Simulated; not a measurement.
# CH3F, r2SCAN: a self-consistent calculation at fixed positions

Program: an electronic-structure code (development build), plane waves with its own PAW datasets. The system is an isolated atom, molecule or cluster in a periodic box.

## Input

Lengths are in Å, energies in eV and positions fractional. Keys for the starting density, mixing and convergence are left out.

```yaml
crystal:
  lattice:
    - [9.732015, 0.0, 0.0]
    - [0.0, 9.694551, 0.0]
    - [0.0, 0.0, 9.694539]
  atoms:
    - { symbol: C, position: [0.493393017, 0.483887133, 0.509135222] }
    - { symbol: H, position: [0.461861402, 0.592069873, 0.523158591] }
    - { symbol: H, position: [0.593640215, 0.467303042, 0.546662408] }
    - { symbol: H, position: [0.477760783, 0.460326835, 0.407930622] }
    - { symbol: F, position: [0.406359785, 0.407930127, 0.592069378] }
kpoints:
  mp_grid: { grid: [1, 1, 1], shift: [0.0, 0.0, 0.0] }
magnetization:
  spin_polarized: false
scf:
  occupations: { method: gaussian, width: 0.1915 }
  lower_state_search: "off"
hamiltonian:
  pseudopotentials: { kind: paw }
  xc: r2scan
basis:
  ecutwfc: 500
```

## Result

- Free energy: -1109.0548 eV per cell, -221.8110 eV per atom (its zero depends on the PAW datasets)
- Energy extrapolated to zero smearing: -1109.0548 eV per cell
- Valence electrons: 14
- k-points at the start of the run: 1
- Spin: not polarised

Electrons near each atom are the smooth valence density's integral over a sphere (radii in Å: C 1.06, H 0.66, F 0.96). The spheres may overlap, only waves up to 11 Å⁻¹ are summed, and the values aren't ionic charges.

| Atom | Electrons |
|---|---|
| C 1 | 4.94 |
| H 2 | 0.88 |
| H 3 | 0.94 |
| H 4 | 0.99 |
| F 5 | 6.85 |

Long-wave Fourier components of the smooth valence density, as its integral over the cell times exp(-iG·r), in electrons:

| h k l | d, Å | Re | Im |
|---|---|---|---|
| 1 0 0 | 9.732 | -12.1 | -3.89 |
| 0 1 0 | 9.695 | -12.1 | -4.12 |
| 0 0 1 | 9.694 | -12.1 | 3.95 |
| 1 1 0 | 6.868 | 8.62 | 6.47 |
| 1 -1 0 | 6.868 | 12.5 | -0.22 |
| 1 0 1 | 6.868 | 12.5 | -0.01 |
| 1 0 -1 | 6.868 | 8.63 | 6.31 |
| 0 1 1 | 6.855 | 12.5 | 0.14 |
| 0 1 -1 | 6.855 | 8.62 | 6.56 |
| 1 1 1 | 5.604 | -10.8 | -3.74 |
| 1 1 -1 | 5.604 | -4.60 | -6.74 |
| 1 -1 1 | 5.604 | -10.8 | 3.81 |
| 1 -1 -1 | 5.604 | -10.8 | -3.44 |
| 2 0 0 | 4.866 | 7.48 | 6.03 |

This state isn't known to be the ground state.
